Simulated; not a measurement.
# Sn2O2, r2SCAN: a self-consistent calculation at fixed positions

Program: an electronic-structure code (development build), plane waves with its own PAW datasets. The cell is a known structure type with other elements put in, then strained and with its atoms displaced. It was generated, and needn't be a real material.

## Input

Lengths are in Å, energies in eV and positions fractional. Keys for the starting density, mixing and convergence are left out.

```yaml
crystal:
  lattice:
    - [-1.851339, 3.324721, 2.712411]
    - [3.682986, -0.071343, 0.070167]
    - [1.727256, 3.232525, -2.688034]
  atoms:
    - { symbol: Sn, position: [0.251747, 0.999555, 0.261333] }
    - { symbol: Sn, position: [0.753148, 0.993432, 0.770518] }
    - { symbol: O, position: [0.388229, 0.378329, 0.627796] }
    - { symbol: O, position: [0.625131, 0.627241, 0.378749] }
kpoints:
  mp_grid: { grid: [4, 6, 4], shift: [0.0, 0.5, 0.0] }
magnetization:
  spin_polarized: false
scf:
  occupations: { method: fermi_dirac, width: 0.1098 }
  lower_state_search: "off"
hamiltonian:
  pseudopotentials: { kind: paw }
  xc: r2scan
basis:
  ecutwfc: 500
```

## Result

- Free energy: -13207.6144 eV per cell, -3301.9036 eV per atom (its zero depends on the PAW datasets)
- Energy extrapolated to zero smearing: -13207.5794 eV per cell
- Valence electrons: 40
- k-points at the start of the run: 48
- Spin: not polarised

Electrons near each atom are the smooth valence density's integral over a sphere (radii in Å: Sn 1.40, O 0.95). The spheres may overlap, only waves up to 11 Å⁻¹ are summed, and the values aren't ionic charges.

| Atom | Electrons |
|---|---|
| Sn 1 | 12.08 |
| Sn 2 | 12.07 |
| O 3 | 5.91 |
| O 4 | 5.91 |

Long-wave Fourier components of the smooth valence density, as its integral over the cell times exp(-iG·r), in electrons:

| h k l | d, Å | Re | Im |
|---|---|---|---|
| 1 0 0 | 4.216 | -7.31 | 0.31 |
| 0 0 1 | 4.181 | -6.55 | 0.09 |
| 1 0 1 | 3.277 | -8.10 | 1.42 |
| 1 -1 0 | 3.262 | 9.48 | -0.24 |
| 0 1 1 | 3.157 | 9.11 | -0.36 |
| 0 1 0 | 3.108 | 10.4 | 0.48 |
| 1 -1 -1 | 2.999 | 9.77 | 1.03 |
| 1 0 -1 | 2.734 | 14.9 | 1.24 |
| 1 -1 1 | 2.287 | -16.9 | 1.90 |
| 2 -1 0 | 2.253 | -17.3 | 0.98 |
| 1 1 1 | 2.224 | -16.9 | 1.51 |
| 0 1 2 | 2.174 | -16.1 | 2.32 |
| 0 1 -1 | 2.127 | 0.38 | 0.06 |
| 2 0 0 | 2.108 | -10.9 | 0.32 |

This state isn't known to be the ground state.
